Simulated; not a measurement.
# HfCo2Br, PBE: a self-consistent calculation at fixed positions

Program: an electronic-structure code (development build), plane waves with its own PAW datasets. The cell is a known structure type with other elements put in, then strained and with its atoms displaced. It was generated, and needn't be a real material.

## Input

Lengths are in Å, energies in eV and positions fractional. Keys for the starting density, mixing and convergence are left out.

```yaml
crystal:
  lattice:
    - [-0.060541, 3.164406, 3.118346]
    - [3.200255, -0.097232, 3.155038]
    - [3.150672, 3.151514, -0.047649]
  atoms:
    - { symbol: Hf, position: [0.974873, 0.007476, 0.989336] }
    - { symbol: Co, position: [0.245895, 0.258928, 0.260939] }
    - { symbol: Co, position: [0.724126, 0.744272, 0.741735] }
    - { symbol: Br, position: [0.471532, 0.535688, 0.475276] }
kpoints:
  mp_grid: { grid: [5, 5, 5], shift: [0.5, 0.0, 0.5] }
magnetization:
  spin_polarized: false
scf:
  occupations: { method: fermi_dirac }
  lower_state_search: "off"
hamiltonian:
  pseudopotentials: { kind: paw }
  xc: pbe
basis:
  ecutwfc: 420
```

## Result

- Free energy: -28754.6773 eV per cell, -7188.6693 eV per atom (its zero depends on the PAW datasets)
- Energy extrapolated to zero smearing: -28754.5876 eV per cell
- Valence electrons: 67
- k-points at the start of the run: 63
- Spin: not polarised

Electrons near each atom are the smooth valence density's integral over a sphere (radii in Å: Hf 1.40, Co 1.39, Br 1.40). The spheres may overlap, only waves up to 11 Å⁻¹ are summed, and the values aren't ionic charges.

| Atom | Electrons |
|---|---|
| Hf 1 | 23.97 |
| Co 2 | 16.59 |
| Co 3 | 16.59 |
| Br 4 | 6.15 |

Long-wave Fourier components of the smooth valence density, as its integral over the cell times exp(-iG·r), in electrons:

| h k l | d, Å | Re | Im |
|---|---|---|---|
| 0 1 0 | 3.754 | 14.7 | -0.08 |
| 1 0 0 | 3.697 | 13.7 | 2.24 |
| 0 0 1 | 3.679 | 14.1 | 0.76 |
| 1 1 1 | 3.605 | 20.2 | 3.39 |
| 1 0 1 | 3.204 | -5.26 | 2.84 |
| 0 1 1 | 3.204 | -4.81 | 0.64 |
| 1 1 0 | 3.160 | -4.85 | -0.30 |
| 1 -1 0 | 2.306 | 36.4 | 5.63 |
| 0 1 -1 | 2.280 | 36.4 | -2.10 |
| 1 0 -1 | 2.255 | 36.0 | 3.45 |
| 1 2 1 | 2.245 | 35.4 | 2.99 |
| 1 1 2 | 2.228 | 34.7 | 4.99 |
| 2 1 1 | 2.220 | 34.0 | 8.25 |
| 1 -1 1 | 1.962 | 9.23 | 2.67 |

This state isn't known to be the ground state.
